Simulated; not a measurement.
# O6Ti2Ir2, HSE06: a self-consistent calculation at fixed positions

Program: an electronic-structure code (development build), plane waves with its own PAW datasets. The cell is a known structure type with other elements put in, at an estimated volume. It was generated, and needn't be a real material.

## Input

Lengths are in Å, energies in eV and positions fractional. Keys for the starting density, mixing and convergence are left out.

```yaml
crystal:
  lattice:
    - [2.350722, -4.532097, 0.0]
    - [0.0, 2.875684, -4.218554]
    - [3.193491, 4.532097, 0.0]
  atoms:
    - { symbol: O, position: [0.49, 0.72, 0.64] }
    - { symbol: O, position: [0.28, 0.13, 0.64] }
    - { symbol: O, position: [0.87, 0.51, 0.64] }
    - { symbol: O, position: [0.51, 0.28, 0.36] }
    - { symbol: O, position: [0.72, 0.87, 0.36] }
    - { symbol: O, position: [0.13, 0.49, 0.36] }
    - { symbol: Ti, position: [0.151, 0.849, 0.453] }
    - { symbol: Ti, position: [0.849, 0.151, 0.547] }
    - { symbol: Ir, position: [0.35, 0.65, 0.05] }
    - { symbol: Ir, position: [0.65, 0.35, 0.95] }
kpoints:
  mp_grid: { grid: [3, 3, 2], shift: [0, 0, 0] }
magnetization:
  spin_polarized: false
scf:
  occupations: { method: fermi_dirac }
hamiltonian:
  pseudopotentials: { kind: paw }
  xc: hse06
basis:
  ecutwfc: 420
```

## Result

The hybrid ran on the mesh above. Its free energy and density were then corrected to a 4×4×4 mesh, by adding the change that a PBE run showed between the two meshes.

- Free energy: -32265.4289 eV per cell, -3226.5429 eV per atom (its zero depends on the PAW datasets)
- Valence electrons: 94
- k-points at the start of the run: 10
- Spin: not polarised

Electrons near each atom are the smooth valence density's integral over a sphere (radii in Å: O 0.95, Ti 1.40, Ir 1.40). The spheres may overlap, only waves up to 11 Å⁻¹ are summed, and the values aren't ionic charges.

| Atom | Electrons |
|---|---|
| O 1 | 5.78 |
| O 2 | 5.78 |
| O 3 | 5.78 |
| O 4 | 5.78 |
| O 5 | 5.78 |
| O 6 | 5.78 |
| Ti 7 | 12.36 |
| Ti 8 | 12.36 |
| Ir 9 | 15.79 |
| Ir 10 | 15.79 |

Long-wave Fourier components of the smooth valence density, as its integral over the cell times exp(-iG·r), in electrons:

| h k l | d, Å | Re | Im |
|---|---|---|---|
| 0 0 1 | 4.696 | -12.8 | 0.00 |
| 0 1 0 | 4.219 | -9.80 | 0.00 |
| 1 -1 -1 | 4.219 | -9.80 | 0.00 |
| 1 0 0 | 4.219 | -9.80 | 0.00 |
| 0 1 1 | 3.745 | -12.1 | 0.00 |
| 1 0 -1 | 3.745 | -12.1 | 0.00 |
| 1 -1 0 | 3.745 | -12.1 | 0.00 |
| 0 1 -1 | 2.755 | -20.6 | 0.00 |
| 1 -1 -2 | 2.755 | -20.5 | 0.00 |
| 1 0 1 | 2.755 | -20.5 | 0.00 |
| 1 -2 -1 | 2.553 | 18.4 | 0.00 |
| 1 1 0 | 2.553 | 18.4 | 0.00 |
| 2 -1 -1 | 2.553 | 18.3 | 0.00 |
| 0 1 2 | 2.376 | 3.48 | 0.00 |

This state isn't known to be the ground state.
